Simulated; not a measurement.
# Ca3As2O8, r2SCAN: a self-consistent calculation at fixed positions

Program: an electronic-structure code (development build), plane waves with its own PAW datasets. The cell is a known structure type with other elements put in, at an estimated volume. It was generated, and needn't be a real material.

## Input

Lengths are in Å, energies in eV and positions fractional. Keys for the starting density, mixing and convergence are left out.

```yaml
crystal:
  lattice:
    - [5.409, 0.0, 0.0]
    - [-2.7045, 4.684333, 0.0]
    - [-2.7045, 1.561444, 6.415992]
  atoms:
    - { symbol: Ca, position: [0.0, 0.0, 0.0] }
    - { symbol: Ca, position: [0.20359, 0.79641, 0.61077] }
    - { symbol: Ca, position: [0.79641, 0.20359, 0.38923] }
    - { symbol: As, position: [0.40508, 0.59492, 0.21524] }
    - { symbol: As, position: [0.59492, 0.40508, 0.78476] }
    - { symbol: O, position: [0.32372, 0.67628, 0.97116] }
    - { symbol: O, position: [0.67628, 0.32372, 0.02884] }
    - { symbol: O, position: [0.27321, 0.24792, 0.2985] }
    - { symbol: O, position: [0.75208, 0.72679, 0.2985] }
    - { symbol: O, position: [0.27321, 0.72679, 0.2985] }
    - { symbol: O, position: [0.24792, 0.27321, 0.7015] }
    - { symbol: O, position: [0.72679, 0.75208, 0.7015] }
    - { symbol: O, position: [0.72679, 0.27321, 0.7015] }
kpoints:
  mp_grid: { grid: [4, 4, 3], shift: [0.0, 0.0, 0.0] }
magnetization:
  spin_polarized: false
scf:
  occupations: { method: tetrahedron }
  lower_state_search: "off"
hamiltonian:
  pseudopotentials: { kind: paw }
  xc: r2scan
basis:
  ecutwfc: 500
```

## Result

- Free energy: -19751.9277 eV per cell, -1519.3791 eV per atom (its zero depends on the PAW datasets)
- Valence electrons: 108
- k-points at the start of the run: 17
- Spin: not polarised

Electrons near each atom are the smooth valence density's integral over a sphere (radii in Å: Ca 1.40, As 1.40, O 0.95). The spheres may overlap, only waves up to 11 Å⁻¹ are summed, and the values aren't ionic charges.

| Atom | Electrons |
|---|---|
| Ca 1 | 8.33 |
| Ca 2 | 8.34 |
| Ca 3 | 8.34 |
| As 4 | 18.74 |
| As 5 | 18.74 |
| O 6 | 5.98 |
| O 7 | 5.98 |
| O 8 | 5.96 |
| O 9 | 5.96 |
| O 10 | 5.96 |
| O 11 | 5.96 |
| O 12 | 5.96 |
| O 13 | 5.96 |

Long-wave Fourier components of the smooth valence density, as its integral over the cell times exp(-iG·r), in electrons:

| h k l | d, Å | Re | Im |
|---|---|---|---|
| 0 0 1 | 6.416 | 2.27 | 0.00 |
| 0 1 0 | 4.551 | -16.2 | 0.00 |
| 1 0 0 | 4.551 | -16.2 | 0.00 |
| 1 -1 -1 | 4.551 | -16.2 | 0.00 |
| 0 1 1 | 4.212 | 8.33 | 0.00 |
| 1 0 -1 | 4.212 | 8.33 | 0.00 |
| 1 -1 0 | 4.212 | 8.33 | 0.00 |
| 0 1 -1 | 3.357 | -15.3 | 0.00 |
| 1 0 1 | 3.357 | -15.3 | 0.00 |
| 1 -1 -2 | 3.357 | -15.3 | 0.00 |
| 0 0 2 | 3.208 | -25.0 | 0.00 |
| 0 1 2 | 2.974 | 26.0 | 0.00 |
| 1 0 -2 | 2.974 | 26.0 | 0.00 |
| 1 -1 1 | 2.974 | 26.0 | 0.00 |

This state isn't known to be the ground state.
